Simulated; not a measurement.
# Ru2I2PdHg, a composed functional: a self-consistent calculation at fixed positions

Program: an electronic-structure code (development build), plane waves with its own PAW datasets. The cell is a stack of two films. It was generated, and needn't be a real material.

## Input

Lengths are in Å, energies in eV and positions fractional. Keys for the starting density, mixing and convergence are left out.

```yaml
crystal:
  lattice:
    - [3.707827, -0.07866, 0.080468]
    - [-0.111242, 4.834147, -0.090789]
    - [0.191859, -0.153065, 8.833011]
  atoms:
    - { symbol: Ru, position: [0.628795, 0.383102, 0.194106] }
    - { symbol: Ru, position: [0.602273, 0.933209, 0.525273] }
    - { symbol: I, position: [0.194785, 0.912819, 0.194219] }
    - { symbol: I, position: [0.066976, 0.436765, 0.481953] }
    - { symbol: Pd, position: [0.732855, 0.919761, 0.876649] }
    - { symbol: Hg, position: [0.170526, 0.425187, 0.882936] }
kpoints:
  mp_grid: { grid: [5, 4, 2], shift: [0.0, 0.0, 0.0] }
magnetization:
  spin_polarized: false
scf:
  occupations: { method: gaussian, width: 0.2728 }
  lower_state_search: "off"
hamiltonian:
  pseudopotentials: { kind: paw }
  xc:
    exchange: { pbe: { weight: 1.0, kappa: 0.507, mu: 0.1943 } }
    correlation: { pbe: { weight: 1.0, beta: 0.0345 } }
basis:
  ecutwfc: 420
```

## Result

- Free energy: -47477.1998 eV per cell, -7912.8666 eV per atom (its zero depends on the PAW datasets)
- Energy extrapolated to zero smearing: -47476.9817 eV per cell
- Valence electrons: 104
- k-points at the start of the run: 22
- Spin: not polarised

Electrons near each atom are the smooth valence density's integral over a sphere (radii in Å: Ru 1.40, I 1.40, Pd 1.40, Hg 1.40). The spheres may overlap, only waves up to 11 Å⁻¹ are summed, and the values aren't ionic charges.

| Atom | Electrons |
|---|---|
| Ru 1 | 14.68 |
| Ru 2 | 14.59 |
| I 3 | 14.99 |
| I 4 | 14.97 |
| Pd 5 | 16.93 |
| Hg 6 | 18.45 |

Long-wave Fourier components of the smooth valence density, as its integral over the cell times exp(-iG·r), in electrons:

| h k l | d, Å | Re | Im |
|---|---|---|---|
| 0 0 1 | 8.823 | 6.22 | -3.74 |
| 0 1 0 | 4.829 | -0.12 | -1.76 |
| 0 0 2 | 4.411 | 6.86 | 12.9 |
| 0 1 -1 | 4.299 | 2.88 | -1.78 |
| 0 1 1 | 4.175 | -3.05 | 0.03 |
| 1 0 0 | 3.703 | 3.34 | -0.26 |
| 1 0 1 | 3.467 | -3.88 | 1.73 |
| 1 0 -1 | 3.364 | 5.85 | -6.97 |
| 0 1 -2 | 3.315 | -4.30 | 7.71 |
| 0 1 2 | 3.202 | -1.44 | -6.53 |
| 1 -1 0 | 3.001 | -9.16 | 19.5 |
| 0 0 3 | 2.941 | -49.6 | 28.8 |
| 1 0 2 | 2.897 | 4.95 | 13.4 |
| 1 -1 1 | 2.891 | -20.2 | -0.71 |

This state isn't known to be the ground state.
